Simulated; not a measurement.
# Rb4Cr4H8, PBE: a self-consistent calculation at fixed positions

Program: an electronic-structure code (development build), plane waves with its own PAW datasets. The cell is a known structure type with other elements put in, at an estimated volume. It was generated, and needn't be a real material.

## Input

Lengths are in Å, energies in eV and positions fractional. Keys for the starting density, mixing and convergence are left out.

```yaml
crystal:
  lattice:
    - [7.27781789, 0.0, 0.0]
    - [0.0, 4.37805565, 0.0]
    - [0.0, 0.0, 9.3214571]
  atoms:
    - { symbol: Rb, position: [0.3828, 0.25, 0.1734] }
    - { symbol: Rb, position: [0.1172, 0.75, 0.6734] }
    - { symbol: Rb, position: [0.8828, 0.25, 0.3266] }
    - { symbol: Rb, position: [0.6172, 0.75, 0.8266] }
    - { symbol: Cr, position: [0.4365, 0.25, 0.5351], spin: 3.0 }
    - { symbol: Cr, position: [0.0635, 0.75, 0.0351], spin: -3.0 }
    - { symbol: Cr, position: [0.9365, 0.25, 0.9649], spin: 3.0 }
    - { symbol: Cr, position: [0.5635, 0.75, 0.4649], spin: -3.0 }
    - { symbol: H, position: [0.2229, 0.25, 0.4822] }
    - { symbol: H, position: [0.2771, 0.75, 0.9822] }
    - { symbol: H, position: [0.7229, 0.25, 0.0178] }
    - { symbol: H, position: [0.7771, 0.75, 0.5178] }
    - { symbol: H, position: [0.1044, 0.75, 0.2056] }
    - { symbol: H, position: [0.3956, 0.25, 0.7056] }
    - { symbol: H, position: [0.6044, 0.75, 0.2944] }
    - { symbol: H, position: [0.8956, 0.25, 0.7944] }
kpoints:
  mp_grid: { grid: [3, 4, 2], shift: [0.5, 0.5, 0.0] }
magnetization:
  spin_polarized: true
scf:
  occupations: { method: methfessel_paxton, width: 0.014 }
hamiltonian:
  pseudopotentials: { kind: paw }
  xc: pbe
basis:
  ecutwfc: 420
```

## Result

- Free energy: -26701.1074 eV per cell, -1668.8192 eV per atom (its zero depends on the PAW datasets)
- Energy extrapolated to zero smearing: -26701.1074 eV per cell
- Valence electrons: 100
- k-points at the start of the run: 8
- Spin: collinear
- Total spin moment of the cell: about 0.0 μB

Electrons near each atom are the smooth valence density's integral over a sphere (radii in Å: Rb 1.40, Cr 1.40, H 0.66). The spheres may overlap, only waves up to 11 Å⁻¹ are summed, and the values aren't ionic charges. The spin moments are the program's own, from other spheres that don't overlap.

| Atom | Electrons | Spin moment, μB |
|---|---|---|
| Rb 1 | 7.48 | 0.00 |
| Rb 2 | 7.48 | 0.00 |
| Rb 3 | 7.48 | 0.00 |
| Rb 4 | 7.48 | 0.00 |
| Cr 5 | 13.48 | 1.90 |
| Cr 6 | 13.48 | -1.90 |
| Cr 7 | 13.48 | 1.90 |
| Cr 8 | 13.48 | -1.90 |
| H 9 | 0.69 | -0.02 |
| H 10 | 0.69 | 0.02 |
| H 11 | 0.69 | -0.02 |
| H 12 | 0.69 | 0.02 |
| H 13 | 0.69 | 0.02 |
| H 14 | 0.69 | -0.02 |
| H 15 | 0.69 | 0.02 |
| H 16 | 0.69 | -0.02 |

Long-wave Fourier components of the smooth valence density, as its integral over the cell times exp(-iG·r), in electrons:

| h k l | d, Å | Re | Im |
|---|---|---|---|
| 1 0 1 | 5.737 | 35.1 | 0.00 |
| 1 0 -1 | 5.737 | 35.1 | 0.00 |
| 0 0 2 | 4.661 | 28.2 | 0.00 |
| 0 1 1 | 3.963 | -7.08 | 0.00 |
| 0 1 -1 | 3.963 | 7.08 | 0.00 |
| 1 0 2 | 3.925 | -19.6 | 0.00 |
| 1 0 -2 | 3.925 | 19.6 | 0.00 |
| 2 0 0 | 3.639 | 28.9 | 0.00 |
| 1 1 1 | 3.480 | 13.3 | 0.00 |
| 1 1 -1 | 3.480 | 13.3 | 0.00 |
| 1 -1 1 | 3.480 | -13.3 | 0.00 |
| 1 -1 -1 | 3.480 | -13.3 | 0.00 |
| 2 0 1 | 3.390 | 7.40 | 0.00 |
| 2 0 -1 | 3.390 | -7.40 | 0.00 |

This state isn't known to be the ground state.
